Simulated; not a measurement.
# Sn4Mn4Co8, PBE: a self-consistent calculation at fixed positions

Program: an electronic-structure code (development build), plane waves with its own PAW datasets. The cell is disordered. It was generated, and needn't be a real material.

## Input

Lengths are in Å, energies in eV and positions fractional. Keys for the starting density, mixing and convergence are left out.

```yaml
crystal:
  lattice:
    - [7.235556, 0.085487, -0.104892]
    - [0.550341, 6.744131, -0.739806]
    - [0.110601, 0.010607, 4.902075]
  atoms:
    - { symbol: Sn, position: [0.147968, 0.014868, 0.100015] }
    - { symbol: Sn, position: [0.655354, 0.636834, 0.504982] }
    - { symbol: Sn, position: [0.212149, 0.077981, 0.607669] }
    - { symbol: Sn, position: [0.45061, 0.859801, 0.860271] }
    - { symbol: Mn, position: [0.065168, 0.362866, 0.960349] }
    - { symbol: Mn, position: [0.920772, 0.70221, 0.839119] }
    - { symbol: Mn, position: [0.897935, 0.852248, 0.34231] }
    - { symbol: Mn, position: [0.402953, 0.359386, 0.78897] }
    - { symbol: Co, position: [0.570502, 0.057549, 0.509833] }
    - { symbol: Co, position: [0.864028, 0.151595, 0.680428] }
    - { symbol: Co, position: [0.216149, 0.671832, 0.570444] }
    - { symbol: Co, position: [0.640221, 0.562034, 0.000594] }
    - { symbol: Co, position: [0.767685, 0.180385, 0.157773] }
    - { symbol: Co, position: [0.239698, 0.652697, 0.078327] }
    - { symbol: Co, position: [0.471467, 0.362412, 0.289439] }
    - { symbol: Co, position: [0.960377, 0.43251, 0.449664] }
kpoints:
  mp_grid: { grid: [3, 3, 4], shift: [0.0, 0.5, 0.5] }
magnetization:
  spin_polarized: false
scf:
  occupations: { method: fermi_dirac }
  lower_state_search: "off"
hamiltonian:
  pseudopotentials: { kind: paw }
  xc: pbe
basis:
  ecutwfc: 420
```

## Result

- Free energy: -80687.1093 eV per cell, -5042.9443 eV per atom (its zero depends on the PAW datasets)
- Energy extrapolated to zero smearing: -80686.5581 eV per cell
- Valence electrons: 252
- k-points at the start of the run: 18
- Spin: not polarised

Electrons near each atom are the smooth valence density's integral over a sphere (radii in Å: Sn 1.40, Mn 1.40, Co 1.39). The spheres may overlap, only waves up to 11 Å⁻¹ are summed, and the values aren't ionic charges.

| Atom | Electrons |
|---|---|
| Sn 1 | 12.81 |
| Sn 2 | 12.70 |
| Sn 3 | 12.82 |
| Sn 4 | 12.80 |
| Mn 5 | 14.68 |
| Mn 6 | 14.61 |
| Mn 7 | 14.56 |
| Mn 8 | 14.60 |
| Co 9 | 16.77 |
| Co 10 | 16.72 |
| Co 11 | 16.68 |
| Co 12 | 16.81 |
| Co 13 | 16.51 |
| Co 14 | 16.88 |
| Co 15 | 16.66 |
| Co 16 | 16.63 |

Long-wave Fourier components of the smooth valence density, as the integral over the cell of the density times exp(-iG·r), in electrons:

| h k l | d, Å | Re | Im |
|---|---|---|---|
| 1 0 0 | 7.204 | 8.13 | 2.57 |
| 0 1 0 | 6.739 | -16.1 | -3.56 |
| 1 1 0 | 5.174 | 18.5 | 10.4 |
| 0 0 1 | 4.876 | -4.68 | 7.11 |
| 1 -1 0 | 4.702 | -8.66 | 2.49 |
| 0 1 -1 | 4.165 | -10.5 | 2.22 |
| 1 0 1 | 4.072 | 12.6 | -10.2 |
| 1 0 -1 | 4.004 | -11.9 | -12.0 |
| 0 1 1 | 3.765 | -22.6 | 8.53 |
| 1 1 -1 | 3.676 | 0.92 | 3.65 |
| 2 0 0 | 3.602 | 4.07 | 2.91 |
| 1 -1 1 | 3.540 | 4.43 | 0.08 |
| 1 1 1 | 3.433 | 28.6 | -33.4 |
| 0 2 0 | 3.369 | -4.08 | -24.3 |

This state isn't known to be the ground state. Spin polarisation was switched off, and a magnetic state may lie much lower.
